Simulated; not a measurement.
# CdCrF6, r2SCAN +U: a self-consistent calculation at fixed positions

Program: an electronic-structure code (development build), plane waves with its own PAW datasets. The cell is strained, with displaced atoms. It was generated, and needn't be a real material.

## Input

Lengths are in Å, energies in eV and positions fractional. Keys for the starting density, mixing and convergence are left out.

```yaml
crystal:
  lattice:
    - [2.510574, 4.348378, -0.002004]
    - [-2.513018, 4.349789, -0.00478]
    - [0.003348, -2.902964, 4.582794]
  atoms:
    - { symbol: Cd, position: [0.466178, 0.507426, 0.512821] }
    - { symbol: Cr, position: [0.041206, 0.023456, 0.010224] }
    - { symbol: F, position: [0.188451, 0.596041, 0.728708] }
    - { symbol: F, position: [0.898733, 0.242671, 0.762706] }
    - { symbol: F, position: [0.656426, 0.910293, 0.759998] }
    - { symbol: F, position: [0.76623, 0.387575, 0.217548] }
    - { symbol: F, position: [0.03586, 0.769619, 0.202154] }
    - { symbol: F, position: [0.383476, 0.064628, 0.206317] }
kpoints:
  mp_grid: { grid: [4, 4, 4], shift: [0.0, 0.5, 0.0] }
magnetization:
  spin_polarized: true
scf:
  occupations: { method: fermi_dirac }
hamiltonian:
  pseudopotentials: { kind: paw }
  xc: r2scan
  hubbard:
    projectors: all-electron-ortho-atomic
    sites: [{ species: Cr, l: d, u_eff: 1.73 }]
basis:
  ecutwfc: 500
```

## Result

- Free energy: -16510.1137 eV per cell, -2063.7642 eV per atom (its zero depends on the PAW datasets)
- Energy extrapolated to zero smearing: -16510.1129 eV per cell
- Valence electrons: 76
- k-points at the start of the run: 32
- Spin: collinear
- Total spin moment of the cell: about 2.0 μB

Electrons near each atom are the smooth valence density's integral over a sphere (radii in Å: Cd 1.40, Cr 1.40, F 0.96). The spheres may overlap, only waves up to 11 Å⁻¹ are summed, and the values aren't ionic charges. The spin moments are the program's own, from other spheres that don't overlap.

| Atom | Electrons | Spin moment, μB |
|---|---|---|
| Cd 1 | 18.79 | 0.00 |
| Cr 2 | 15.16 | 1.49 |
| F 3 | 6.77 | 0.01 |
| F 4 | 6.77 | -0.01 |
| F 5 | 6.73 | -0.02 |
| F 6 | 6.72 | 0.04 |
| F 7 | 6.69 | -0.03 |
| F 8 | 6.86 | 0.01 |

Eigenvalues of the Hubbard occupation matrices (spin up; spin down):

- Cr 2 3d: 0.28 0.30 0.37 0.96 0.97; 0.12 0.15 0.19 0.26 0.29

Long-wave Fourier components of the smooth valence density, as its integral over the cell times exp(-iG·r), in electrons:

| h k l | d, Å | Re | Im |
|---|---|---|---|
| 0 0 1 | 4.580 | -0.29 | 1.26 |
| 1 1 -1 | 4.148 | -0.58 | -7.88 |
| 1 0 0 | 4.147 | 0.91 | -2.21 |
| 0 1 0 | 4.146 | -3.15 | -0.41 |
| 0 1 -1 | 3.679 | 27.8 | 0.26 |
| 1 0 -1 | 3.675 | 27.0 | 1.76 |
| 1 1 0 | 3.672 | 23.4 | 1.01 |
| 1 1 -2 | 2.698 | 18.5 | -0.02 |
| 1 0 1 | 2.696 | 18.9 | 1.37 |
| 0 1 1 | 2.694 | 21.2 | -4.63 |
| 1 -1 0 | 2.512 | 6.39 | 1.12 |
| 1 2 -1 | 2.512 | 4.00 | -1.73 |
| 2 1 -1 | 2.510 | 3.74 | 1.74 |
| 0 1 -2 | 2.325 | -6.29 | -1.66 |

This state isn't known to be the ground state.
